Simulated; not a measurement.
# Rb4Se6, PBEsol: a self-consistent calculation at fixed positions

Program: an electronic-structure code (development build), plane waves with its own PAW datasets. The cell is a slab in vacuum. It was generated, and needn't be a real material.

## Input

Lengths are in Å, energies in eV and positions fractional. Keys for the starting density, mixing and convergence are left out.

```yaml
crystal:
  lattice:
    - [8.012023, 0.0, 0.0]
    - [0.054848, 6.612487, 0.0]
    - [0.0, 0.0, 17.165965]
  atoms:
    - { symbol: Rb, position: [0.939185, 0.676239, 0.299089] }
    - { symbol: Rb, position: [0.492778, 0.889239, 0.221584] }
    - { symbol: Se, position: [0.019875, 0.05809, 0.174206] }
    - { symbol: Se, position: [0.466492, 0.483581, 0.349879] }
    - { symbol: Se, position: [0.824164, 0.182715, 0.287948] }
    - { symbol: Se, position: [0.327647, 0.406461, 0.22998] }
    - { symbol: Se, position: [0.818634, 0.826724, 0.110544] }
    - { symbol: Se, position: [0.328021, 0.068187, 0.035876] }
    - { symbol: Rb, position: [0.658645, 0.317623, 0.114979] }
    - { symbol: Rb, position: [0.177802, 0.539238, 0.0379] }
kpoints:
  mp_grid: { grid: [3, 3, 1], shift: [0.0, 0.5, 0.0] }
magnetization:
  spin_polarized: false
scf:
  occupations: { method: fermi_dirac }
  lower_state_search: "off"
hamiltonian:
  pseudopotentials: { kind: paw }
  xc: pbesol
basis:
  ecutwfc: 420
```

## Result

- Free energy: -45417.8271 eV per cell, -4541.7827 eV per atom (its zero depends on the PAW datasets)
- Energy extrapolated to zero smearing: -45417.6409 eV per cell
- Valence electrons: 132
- k-points at the start of the run: 5
- Spin: not polarised

Electrons near each atom are the smooth valence density's integral over a sphere (radii in Å: Rb 1.40, Se 1.40). The spheres may overlap, only waves up to 11 Å⁻¹ are summed, and the values aren't ionic charges.

| Atom | Electrons |
|---|---|
| Rb 1 | 7.45 |
| Rb 2 | 7.46 |
| Se 3 | 14.75 |
| Se 4 | 14.80 |
| Se 5 | 14.83 |
| Se 6 | 14.88 |
| Se 7 | 14.90 |
| Se 8 | 14.75 |
| Rb 9 | 7.46 |
| Rb 10 | 7.45 |

Long-wave Fourier components of the smooth valence density, as the integral over the cell of the density times exp(-iG·r), in electrons:

| h k l | d, Å | Re | Im |
|---|---|---|---|
| 0 0 1 | 17.166 | 37.7 | -96.2 |
| 0 0 2 | 8.583 | -31.2 | -26.1 |
| 1 0 0 | 8.012 | -2.45 | -2.43 |
| 1 0 1 | 7.260 | 13.8 | -9.66 |
| 1 0 -1 | 7.260 | 0.91 | -8.47 |
| 0 1 0 | 6.612 | 5.71 | -15.2 |
| 0 1 1 | 6.170 | 9.96 | 0.25 |
| 0 1 -1 | 6.170 | 36.1 | 0.58 |
| 1 0 2 | 5.857 | -3.66 | -27.7 |
| 1 0 -2 | 5.857 | -5.60 | 1.44 |
| 0 0 3 | 5.722 | 11.1 | 0.14 |
| 0 1 2 | 5.238 | 11.3 | -17.0 |
| 0 1 -2 | 5.238 | 3.62 | 38.7 |
| 1 1 0 | 5.121 | 13.5 | 20.8 |

This state isn't known to be the ground state.
